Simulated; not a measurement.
# Ba3Rb2Si4, PBE: a self-consistent calculation at fixed positions

Program: an electronic-structure code (development build), plane waves with its own PAW datasets. The cell is a known structure type with other elements put in, then strained and with its atoms displaced. It was generated, and needn't be a real material.

## Input

Lengths are in Å, energies in eV and positions fractional. Keys for the starting density, mixing and convergence are left out.

```yaml
crystal:
  lattice:
    - [-0.121392, 4.915014, 0.161619]
    - [8.431072, -2.679905, -0.078647]
    - [2.72498, -0.308639, -7.073716]
  atoms:
    - { symbol: Ba, position: [0.102285, 0.270804, 0.410275] }
    - { symbol: Ba, position: [0.906591, 0.679361, 0.553078] }
    - { symbol: Ba, position: [0.947512, 0.018137, 0.029709] }
    - { symbol: Rb, position: [0.337713, 0.649453, 0.972471] }
    - { symbol: Rb, position: [0.660029, 0.354318, 0.060842] }
    - { symbol: Si, position: [0.213778, 0.441103, 0.767873] }
    - { symbol: Si, position: [0.813907, 0.580437, 0.2222] }
    - { symbol: Si, position: [0.484645, 0.000569, 0.730358] }
    - { symbol: Si, position: [0.538738, 0.027449, 0.315746] }
kpoints:
  mp_grid: { grid: [4, 3, 3], shift: [0.5, 0.0, 0.0] }
magnetization:
  spin_polarized: false
scf:
  occupations: { method: cold, width: 0.173 }
  lower_state_search: "off"
hamiltonian:
  pseudopotentials: { kind: paw }
  xc: pbe
basis:
  ecutwfc: 420
```

## Result

- Free energy: -26919.5863 eV per cell, -2991.0651 eV per atom (its zero depends on the PAW datasets)
- Energy extrapolated to zero smearing: -26919.5932 eV per cell
- Valence electrons: 64
- k-points at the start of the run: 18
- Spin: not polarised

Electrons near each atom are the smooth valence density's integral over a sphere (radii in Å: Ba 1.40, Rb 1.40, Si 1.40). The spheres may overlap, only waves up to 11 Å⁻¹ are summed, and the values aren't ionic charges.

| Atom | Electrons |
|---|---|
| Ba 1 | 7.40 |
| Ba 2 | 7.43 |
| Ba 3 | 7.42 |
| Rb 4 | 7.65 |
| Rb 5 | 7.69 |
| Si 6 | 3.10 |
| Si 7 | 3.18 |
| Si 8 | 2.89 |
| Si 9 | 3.04 |

Long-wave Fourier components of the smooth valence density, as its integral over the cell times exp(-iG·r), in electrons:

| h k l | d, Å | Re | Im |
|---|---|---|---|
| 0 1 0 | 7.810 | -5.20 | -1.73 |
| 0 0 1 | 7.063 | 7.22 | -4.39 |
| 0 1 1 | 6.526 | -6.89 | -1.13 |
| 1 -1 0 | 4.710 | 0.58 | 1.78 |
| 1 0 0 | 4.645 | 5.84 | 1.91 |
| 0 1 -1 | 4.499 | 5.95 | 0.62 |
| 1 -1 -1 | 4.271 | 1.25 | 5.30 |
| 0 2 1 | 4.093 | 9.81 | 3.06 |
| 1 0 1 | 3.961 | -2.41 | -0.43 |
| 0 2 0 | 3.905 | 0.10 | -4.70 |
| 1 0 -1 | 3.806 | -11.2 | 2.53 |
| 0 1 2 | 3.762 | 0.80 | 3.02 |
| 1 -2 -1 | 3.691 | 17.2 | 0.82 |
| 1 -1 1 | 3.641 | -2.75 | 1.48 |

This state isn't known to be the ground state.
